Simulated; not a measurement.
# Si2GdSb2, PBE: a self-consistent calculation at fixed positions

Program: an electronic-structure code (development build), plane waves with its own PAW datasets. The cell is a known structure type with other elements put in, at an estimated volume. It was generated, and needn't be a real material.

## Input

Lengths are in Å, energies in eV and positions fractional. Keys for the starting density, mixing and convergence are left out.

```yaml
crystal:
  lattice:
    - [4.692424, 0.0, 0.0]
    - [-2.346212, 4.063762, 0.0]
    - [0.0, 0.0, 7.365479]
  atoms:
    - { symbol: Si, position: [0.3333, 0.6667, 0.2585] }
    - { symbol: Si, position: [0.6667, 0.3333, 0.7415] }
    - { symbol: Gd, position: [0.0, 0.0, 0.0] }
    - { symbol: Sb, position: [0.3333, 0.6667, 0.6459] }
    - { symbol: Sb, position: [0.6667, 0.3333, 0.3541] }
kpoints:
  mp_grid: { grid: [5, 5, 3], shift: [0.0, 0.0, 0.0] }
magnetization:
  spin_polarized: false
scf:
  occupations: { method: fermi_dirac, width: 0.0792 }
  lower_state_search: "off"
hamiltonian:
  pseudopotentials: { kind: paw }
  xc: pbe
basis:
  ecutwfc: 420
```

## Result

- Free energy: -23565.4388 eV per cell, -4713.0878 eV per atom (its zero depends on the PAW datasets)
- Energy extrapolated to zero smearing: -23565.1061 eV per cell
- Valence electrons: 56
- k-points at the start of the run: 24
- Spin: not polarised

Electrons near each atom are the smooth valence density's integral over a sphere (radii in Å: Si 1.40, Gd 1.40, Sb 1.40). The spheres may overlap, only waves up to 11 Å⁻¹ are summed, and the values aren't ionic charges.

| Atom | Electrons |
|---|---|
| Si 1 | 3.10 |
| Si 2 | 3.10 |
| Gd 3 | 15.75 |
| Sb 4 | 13.06 |
| Sb 5 | 13.06 |

Long-wave Fourier components of the smooth valence density, as its integral over the cell times exp(-iG·r), in electrons:

| h k l | d, Å | Re | Im |
|---|---|---|---|
| 0 0 1 | 7.365 | -0.67 | 0.00 |
| 1 0 0 | 4.064 | 0.05 | 0.00 |
| 0 1 0 | 4.064 | 0.05 | 0.00 |
| 1 -1 0 | 4.064 | 0.03 | 0.00 |
| 0 0 2 | 3.683 | 3.54 | 0.00 |
| 1 0 1 | 3.558 | 29.2 | 0.00 |
| 1 0 -1 | 3.558 | 7.01 | 0.00 |
| 0 1 1 | 3.558 | 7.01 | 0.00 |
| 0 1 -1 | 3.558 | 29.2 | 0.00 |
| 1 -1 1 | 3.558 | 7.02 | 0.00 |
| 1 -1 -1 | 3.558 | 29.2 | 0.00 |
| 0 1 2 | 2.729 | 26.1 | 0.00 |
| 0 1 -2 | 2.729 | -0.97 | 0.00 |
| 1 0 2 | 2.729 | -0.97 | 0.00 |

This state isn't known to be the ground state.
